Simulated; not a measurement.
# Rh4Ti4, PBE: a self-consistent calculation at fixed positions

Program: an electronic-structure code (development build), plane waves with its own PAW datasets. The cell is disordered. It was generated, and needn't be a real material.

## Input

Lengths are in Å, energies in eV and positions fractional. Keys for the starting density, mixing and convergence are left out.

```yaml
crystal:
  lattice:
    - [5.811853, -0.886872, -0.129775]
    - [1.422739, 4.655424, -0.933833]
    - [0.397267, -0.79583, 4.487166]
  atoms:
    - { symbol: Rh, position: [0.164478, 0.843204, 0.568327] }
    - { symbol: Rh, position: [0.04055, 0.875823, 0.09376] }
    - { symbol: Ti, position: [0.186542, 0.372826, 0.691619] }
    - { symbol: Ti, position: [0.745345, 0.844849, 0.723016] }
    - { symbol: Ti, position: [0.474018, 0.962893, 0.245126] }
    - { symbol: Ti, position: [0.965562, 0.418742, 0.231789] }
    - { symbol: Rh, position: [0.589881, 0.374049, 0.853432] }
    - { symbol: Rh, position: [0.520644, 0.493911, 0.402995] }
kpoints:
  mp_grid: { grid: [3, 4, 4], shift: [0.0, 0.5, 0.0] }
magnetization:
  spin_polarized: false
scf:
  occupations: { method: fermi_dirac }
  lower_state_search: "off"
hamiltonian:
  pseudopotentials: { kind: paw }
  xc: pbe
basis:
  ecutwfc: 420
```

## Result

- Free energy: -35609.5837 eV per cell, -4451.1980 eV per atom (its zero depends on the PAW datasets)
- Energy extrapolated to zero smearing: -35609.4391 eV per cell
- Valence electrons: 116
- k-points at the start of the run: 24
- Spin: not polarised

Electrons near each atom are the smooth valence density's integral over a sphere (radii in Å: Rh 1.40, Ti 1.40). The spheres may overlap, only waves up to 11 Å⁻¹ are summed, and the values aren't ionic charges.

| Atom | Electrons |
|---|---|
| Rh 1 | 16.87 |
| Rh 2 | 16.66 |
| Ti 3 | 11.36 |
| Ti 4 | 11.28 |
| Ti 5 | 11.10 |
| Ti 6 | 11.14 |
| Rh 7 | 16.56 |
| Rh 8 | 16.89 |

Long-wave Fourier components of the smooth valence density, as its integral over the cell times exp(-iG·r), in electrons:

| h k l | d, Å | Re | Im |
|---|---|---|---|
| 1 0 0 | 5.754 | -1.70 | -5.28 |
| 0 1 0 | 4.609 | -6.43 | 9.49 |
| 0 0 1 | 4.282 | -7.46 | 0.50 |
| 1 1 0 | 3.976 | 19.2 | 6.33 |
| 0 1 -1 | 3.863 | 2.86 | -2.92 |
| 1 0 1 | 3.706 | 5.21 | 8.95 |
| 1 -1 0 | 3.309 | 8.88 | -19.0 |
| 1 1 -1 | 3.243 | 12.2 | 3.96 |
| 1 0 -1 | 3.216 | 8.92 | 12.5 |
| 1 -1 1 | 3.173 | -3.35 | 7.16 |
| 2 0 0 | 2.877 | 19.5 | -26.2 |
| 0 1 1 | 2.709 | 8.38 | -7.94 |
| 2 1 0 | 2.674 | -6.45 | -1.45 |
| 1 1 1 | 2.668 | -13.6 | 5.58 |

This state isn't known to be the ground state.
